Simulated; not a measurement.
# Ba2Cd2Sb2F2, a composed functional: a self-consistent calculation at fixed positions

Program: an electronic-structure code (development build), plane waves with its own PAW datasets. The cell is a known structure type with other elements put in, at an estimated volume, with no exact symmetry. It was generated, and needn't be a real material.

## Input

Lengths are in Å, energies in eV and positions fractional. Keys for the starting density, mixing and convergence are left out.

```yaml
crystal:
  lattice:
    - [4.69497353, 0.05353777, 0.03210627]
    - [0.05353777, 4.67518638, -0.02702229]
    - [0.06829092, -0.05747721, 10.08249848]
  atoms:
    - { symbol: Ba, position: [0.269961, 0.257065, 0.374034] }
    - { symbol: Ba, position: [0.756517, 0.762631, 0.620875] }
    - { symbol: Cd, position: [0.283114, 0.760693, 0.99421] }
    - { symbol: Cd, position: [0.76134, 0.243777, 0.995199] }
    - { symbol: Sb, position: [0.191782, 0.231427, 0.826411] }
    - { symbol: Sb, position: [0.782748, 0.731195, 0.171055] }
    - { symbol: F, position: [0.233842, 0.709212, 0.514295] }
    - { symbol: F, position: [0.759873, 0.191624, 0.494303] }
kpoints:
  mp_grid: { grid: [4, 4, 2], shift: [0.5, 0.0, 0.5] }
magnetization:
  spin_polarized: false
scf:
  occupations: { method: fermi_dirac }
  lower_state_search: "off"
hamiltonian:
  pseudopotentials: { kind: paw }
  xc: { exchange: rpbe, correlation: pbe }
basis:
  ecutwfc: 420
```

## Result

- Free energy: -43059.1212 eV per cell, -5382.3901 eV per atom (its zero depends on the PAW datasets)
- Energy extrapolated to zero smearing: -43059.1194 eV per cell
- Valence electrons: 104
- k-points at the start of the run: 16
- Spin: not polarised

Electrons near each atom are the smooth valence density's integral over a sphere (radii in Å: Ba 1.40, Cd 1.40, Sb 1.40, F 0.96). The spheres may overlap, only waves up to 11 Å⁻¹ are summed, and the values aren't ionic charges.

| Atom | Electrons |
|---|---|
| Ba 1 | 7.35 |
| Ba 2 | 7.39 |
| Cd 3 | 18.71 |
| Cd 4 | 18.77 |
| Sb 5 | 13.22 |
| Sb 6 | 13.16 |
| F 7 | 6.73 |
| F 8 | 6.73 |

Long-wave Fourier components of the smooth valence density, as its integral over the cell times exp(-iG·r), in electrons:

| h k l | d, Å | Re | Im |
|---|---|---|---|
| 0 0 1 | 10.081 | 25.4 | 1.56 |
| 0 0 2 | 5.041 | 33.4 | 1.33 |
| 1 0 0 | 4.694 | 4.97 | 0.93 |
| 0 1 0 | 4.674 | 2.65 | 0.21 |
| 1 0 1 | 4.278 | 12.5 | 2.68 |
| 0 1 -1 | 4.260 | -10.5 | -2.88 |
| 1 0 -1 | 4.233 | -12.3 | -1.69 |
| 0 1 1 | 4.222 | 12.2 | 2.46 |
| 1 0 2 | 3.459 | 18.9 | 0.91 |
| 0 1 -2 | 3.447 | -24.0 | -1.30 |
| 1 0 -2 | 3.412 | -26.8 | 0.40 |
| 0 1 2 | 3.408 | 28.0 | 2.53 |
| 0 0 3 | 3.360 | 3.63 | 3.64 |
| 1 1 0 | 3.351 | 12.9 | -3.07 |

This state isn't known to be the ground state.
